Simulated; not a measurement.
# K2F6TlNa, a composed functional: a self-consistent calculation at fixed positions

Program: an electronic-structure code (development build), plane waves with its own PAW datasets. The cell is a known structure type with other elements put in, at an estimated volume. It was generated, and needn't be a real material.

## Input

Lengths are in Å, energies in eV and positions fractional. Keys for the starting density, mixing and convergence are left out.

```yaml
crystal:
  lattice:
    - [0.0, 4.29596, 4.29596]
    - [4.29596, 0.0, 4.29596]
    - [4.29596, 4.29596, 0.0]
  atoms:
    - { symbol: K, position: [0.25, 0.25, 0.25] }
    - { symbol: K, position: [0.75, 0.75, 0.75] }
    - { symbol: F, position: [0.762, 0.238, 0.238] }
    - { symbol: F, position: [0.238, 0.762, 0.238] }
    - { symbol: F, position: [0.238, 0.762, 0.762] }
    - { symbol: F, position: [0.762, 0.238, 0.762] }
    - { symbol: F, position: [0.238, 0.238, 0.762] }
    - { symbol: F, position: [0.762, 0.762, 0.238] }
    - { symbol: Tl, position: [0.0, 0.0, 0.0] }
    - { symbol: Na, position: [0.5, 0.5, 0.5] }
kpoints:
  mp_grid: { grid: [2, 2, 2], shift: [0, 0, 0] }
magnetization:
  spin_polarized: false
scf:
  occupations: { method: fermi_dirac }
hamiltonian:
  pseudopotentials: { kind: paw }
  xc: { preset: r2scan0, exx: 0.171 }
total_charge: -2
basis:
  ecutwfc: 500
```

## Result

The hybrid ran on the mesh above. Its free energy and density were then corrected to a 4×4×4 mesh, by adding the change that an r2SCAN run showed between the two meshes.

- Free energy: -20878.2233 eV per cell, -2087.8223 eV per atom (its zero depends on the PAW datasets)
- Valence electrons: 84
- k-points at the start of the run: 3
- Spin: not polarised

Electrons near each atom are the smooth valence density's integral over a sphere (radii in Å: K 1.40, F 0.96, Tl 1.40, Na 1.40). The spheres may overlap, only waves up to 11 Å⁻¹ are summed, and the values aren't ionic charges.

| Atom | Electrons |
|---|---|
| K 1 | 7.85 |
| K 2 | 7.85 |
| F 3 | 6.82 |
| F 4 | 6.82 |
| F 5 | 6.82 |
| F 6 | 6.82 |
| F 7 | 6.82 |
| F 8 | 6.82 |
| Tl 9 | 12.16 |
| Na 10 | 8.61 |

Long-wave Fourier components of the smooth valence density, as its integral over the cell times exp(-iG·r), in electrons:

| h k l | d, Å | Re | Im |
|---|---|---|---|
| 0 0 1 | 4.960 | 5.17 | 0.00 |
| 0 1 0 | 4.960 | 5.17 | 0.00 |
| 1 0 0 | 4.960 | 5.17 | 0.00 |
| 1 1 1 | 4.960 | 5.17 | 0.00 |
| 0 1 1 | 4.296 | 16.9 | 0.00 |
| 1 0 1 | 4.296 | 16.9 | 0.00 |
| 1 1 0 | 4.296 | 16.9 | 0.00 |
| 0 1 -1 | 3.038 | 13.0 | 0.00 |
| 1 0 -1 | 3.038 | 13.0 | 0.00 |
| 1 1 2 | 3.038 | 13.0 | 0.00 |
| 1 2 1 | 3.038 | 13.0 | 0.00 |
| 1 -1 0 | 3.038 | 13.0 | 0.00 |
| 2 1 1 | 3.038 | 13.0 | 0.00 |
| 0 1 2 | 2.591 | -1.08 | 0.00 |

This state isn't known to be the ground state.
